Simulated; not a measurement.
# Cr2Sb2, r2SCAN: a self-consistent calculation at fixed positions

Program: an electronic-structure code (development build), plane waves with its own PAW datasets. The cell is strained, with displaced atoms. It was generated, and needn't be a real material.

## Input

Lengths are in Å, energies in eV and positions fractional. Keys for the starting density, mixing and convergence are left out.

```yaml
crystal:
  lattice:
    - [1.999304, 3.497658, 0.008335]
    - [-2.058416, 3.531786, 0.03997]
    - [-0.041894, 0.036932, 5.399709]
  atoms:
    - { symbol: Cr, position: [0.924433, 0.008914, 0.983724] }
    - { symbol: Cr, position: [0.011473, 0.996898, 0.459962] }
    - { symbol: Sb, position: [0.367892, 0.316176, 0.258279] }
    - { symbol: Sb, position: [0.709075, 0.692797, 0.751049] }
kpoints:
  mp_grid: { grid: [5, 5, 4], shift: [0.0, 0.0, 0.5] }
magnetization:
  spin_polarized: false
scf:
  occupations: { method: fermi_dirac }
  lower_state_search: "off"
hamiltonian:
  pseudopotentials: { kind: paw }
  xc: r2scan
basis:
  ecutwfc: 500
```

## Result

- Free energy: -19760.3325 eV per cell, -4940.0831 eV per atom (its zero depends on the PAW datasets)
- Energy extrapolated to zero smearing: -19760.2159 eV per cell
- Valence electrons: 58
- k-points at the start of the run: 50
- Spin: not polarised

Electrons near each atom are the smooth valence density's integral over a sphere (radii in Å: Cr 1.40, Sb 1.40). The spheres may overlap, only waves up to 11 Å⁻¹ are summed, and the values aren't ionic charges.

| Atom | Electrons |
|---|---|
| Cr 1 | 13.65 |
| Cr 2 | 13.54 |
| Sb 3 | 13.39 |
| Sb 4 | 13.37 |

Long-wave Fourier components of the smooth valence density, as the integral over the cell of the density times exp(-iG·r), in electrons:

| h k l | d, Å | Re | Im |
|---|---|---|---|
| 0 0 1 | 5.399 | -0.24 | -1.80 |
| 0 1 0 | 3.539 | 13.2 | -0.16 |
| 1 1 0 | 3.514 | 7.57 | 7.13 |
| 1 0 0 | 3.489 | 10.2 | 6.33 |
| 0 1 1 | 2.988 | -15.9 | -1.16 |
| 1 1 1 | 2.963 | 12.1 | -1.28 |
| 1 0 -1 | 2.939 | 15.0 | 3.16 |
| 0 1 -1 | 2.933 | 16.4 | 0.73 |
| 1 1 -1 | 2.927 | -12.8 | 8.87 |
| 1 0 1 | 2.921 | -15.8 | 7.49 |
| 0 0 2 | 2.699 | -0.15 | 6.95 |
| 0 1 2 | 2.168 | 18.6 | 4.18 |
| 1 1 2 | 2.155 | 19.3 | 4.79 |
| 1 0 -2 | 2.142 | 18.1 | -2.98 |

This state isn't known to be the ground state. Spin polarisation was switched off, and a magnetic state may lie much lower.
